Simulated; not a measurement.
# Eu2Cl2O4H4, revPBE: a self-consistent calculation at fixed positions

Program: an electronic-structure code (development build), plane waves with its own PAW datasets. The cell is a slab in vacuum. It was generated, and needn't be a real material.

## Input

Lengths are in Å, energies in eV and positions fractional. Keys for the starting density, mixing and convergence are left out.

```yaml
crystal:
  lattice:
    - [6.328909, 0.0, 0.0]
    - [-0.085514, 3.748424, 0.0]
    - [0.0, 0.0, 15.370896]
  atoms:
    - { symbol: Eu, position: [0.104207, 0.268732, 0.206427] }
    - { symbol: Eu, position: [0.596551, 0.759705, 0.100218] }
    - { symbol: Cl, position: [0.916225, 0.779283, 0.332842] }
    - { symbol: Cl, position: [0.374018, 0.284901, 0.383777] }
    - { symbol: O, position: [0.976028, 0.755824, 0.118226] }
    - { symbol: O, position: [0.719349, 0.263503, 0.188255] }
    - { symbol: O, position: [0.352893, 0.771307, 0.220354] }
    - { symbol: O, position: [0.351923, 0.25887, 0.087809] }
    - { symbol: H, position: [0.011664, 0.750815, 0.057372] }
    - { symbol: H, position: [0.68797, 0.269587, 0.249472] }
    - { symbol: H, position: [0.403674, 0.771439, 0.280195] }
    - { symbol: H, position: [0.291199, 0.251906, 0.026376] }
kpoints:
  mp_grid: { grid: [3, 5, 1], shift: [0.0, 0.5, 0.0] }
magnetization:
  spin_polarized: false
scf:
  occupations: { method: fermi_dirac }
  lower_state_search: "off"
hamiltonian:
  pseudopotentials: { kind: paw }
  xc: revpbe
basis:
  ecutwfc: 420
```

## Result

- Free energy: -22047.6568 eV per cell, -1837.3047 eV per atom (its zero depends on the PAW datasets)
- Energy extrapolated to zero smearing: -22046.8863 eV per cell
- Valence electrons: 76
- k-points at the start of the run: 8
- Spin: not polarised

Electrons near each atom are the smooth valence density's integral over a sphere (radii in Å: Eu 1.40, Cl 1.28, O 0.95, H 0.66). The spheres may overlap, only waves up to 11 Å⁻¹ are summed, and the values aren't ionic charges.

| Atom | Electrons |
|---|---|
| Eu 1 | 14.63 |
| Eu 2 | 14.77 |
| Cl 3 | 6.15 |
| Cl 4 | 6.06 |
| O 5 | 5.86 |
| O 6 | 5.86 |
| O 7 | 5.85 |
| O 8 | 5.80 |
| H 9 | 1.09 |
| H 10 | 1.05 |
| H 11 | 1.02 |
| H 12 | 0.95 |

Long-wave Fourier components of the smooth valence density, as its integral over the cell times exp(-iG·r), in electrons:

| h k l | d, Å | Re | Im |
|---|---|---|---|
| 0 0 1 | 15.371 | 23.4 | -57.1 |
| 0 0 2 | 7.685 | -17.5 | -28.3 |
| 1 0 0 | 6.327 | -2.11 | -5.10 |
| 1 0 1 | 5.851 | -9.58 | 0.56 |
| 1 0 -1 | 5.851 | -0.21 | 5.65 |
| 0 0 3 | 5.124 | -15.9 | -11.0 |
| 1 0 2 | 4.885 | -7.54 | 8.50 |
| 1 0 -2 | 4.885 | -14.4 | 0.57 |
| 1 0 3 | 3.982 | 3.77 | 13.3 |
| 1 0 -3 | 3.982 | -7.88 | -13.1 |
| 0 0 4 | 3.843 | -13.7 | 2.46 |
| 0 1 0 | 3.748 | -0.63 | 0.15 |
| 0 1 1 | 3.642 | -1.65 | 5.94 |
| 0 1 -1 | 3.642 | 2.35 | 4.87 |

This state isn't known to be the ground state.
